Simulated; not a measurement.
# TlCs2Mo6Ag, PBE: a self-consistent calculation at fixed positions

Program: an electronic-structure code (development build), plane waves with its own PAW datasets. The cell is a known structure type with other elements put in, at an estimated volume. It was generated, and needn't be a real material.

## Input

Lengths are in Å, energies in eV and positions fractional. Keys for the starting density, mixing and convergence are left out.

```yaml
crystal:
  lattice:
    - [0.0, 5.043705, 5.043705]
    - [5.043705, 0.0, 5.043705]
    - [5.043705, 5.043705, 0.0]
  atoms:
    - { symbol: Tl, position: [0.5, 0.5, 0.5] }
    - { symbol: Cs, position: [0.25, 0.25, 0.25] }
    - { symbol: Cs, position: [0.75, 0.75, 0.75] }
    - { symbol: Mo, position: [0.77, 0.23, 0.23] }
    - { symbol: Mo, position: [0.23, 0.77, 0.23] }
    - { symbol: Mo, position: [0.23, 0.77, 0.77] }
    - { symbol: Mo, position: [0.77, 0.23, 0.77] }
    - { symbol: Mo, position: [0.23, 0.23, 0.77] }
    - { symbol: Mo, position: [0.77, 0.77, 0.23] }
    - { symbol: Ag, position: [0.0, 0.0, 0.0] }
kpoints:
  mp_grid: { grid: [3, 3, 3], shift: [0.0, 0.0, 0.0] }
magnetization:
  spin_polarized: false
scf:
  occupations: { method: fermi_dirac, width: 0.0186 }
  lower_state_search: "off"
hamiltonian:
  pseudopotentials: { kind: paw }
  xc: pbe
basis:
  ecutwfc: 420
```

## Result

- Free energy: -60084.2772 eV per cell, -6008.4277 eV per atom (its zero depends on the PAW datasets)
- Energy extrapolated to zero smearing: -60084.2628 eV per cell
- Valence electrons: 134
- k-points at the start of the run: 4
- Spin: not polarised

Electrons near each atom are the smooth valence density's integral over a sphere (radii in Å: Tl 1.40, Cs 1.40, Mo 1.40, Ag 1.40). The spheres may overlap, only waves up to 11 Å⁻¹ are summed, and the values aren't ionic charges.

| Atom | Electrons |
|---|---|
| Tl 1 | 11.76 |
| Cs 2 | 6.72 |
| Cs 3 | 6.72 |
| Mo 4 | 12.46 |
| Mo 5 | 12.46 |
| Mo 6 | 12.46 |
| Mo 7 | 12.46 |
| Mo 8 | 12.46 |
| Mo 9 | 12.46 |
| Ag 10 | 19.54 |

Long-wave Fourier components of the smooth valence density, as its integral over the cell times exp(-iG·r), in electrons:

| h k l | d, Å | Re | Im |
|---|---|---|---|
| 0 0 1 | 5.824 | 14.9 | 0.00 |
| 0 1 0 | 5.824 | 14.9 | 0.00 |
| 1 0 0 | 5.824 | 14.9 | 0.00 |
| 1 1 1 | 5.824 | 14.9 | 0.00 |
| 0 1 1 | 5.044 | 37.4 | 0.00 |
| 1 0 1 | 5.044 | 37.4 | 0.00 |
| 1 1 0 | 5.044 | 37.4 | 0.00 |
| 0 1 -1 | 3.566 | 13.4 | 0.00 |
| 1 0 -1 | 3.566 | 13.4 | 0.00 |
| 1 1 2 | 3.566 | 13.4 | 0.00 |
| 1 2 1 | 3.566 | 13.4 | 0.00 |
| 1 -1 0 | 3.566 | 13.4 | 0.00 |
| 2 1 1 | 3.566 | 13.4 | 0.00 |
| 0 1 2 | 3.042 | 3.70 | 0.00 |

This state isn't known to be the ground state.
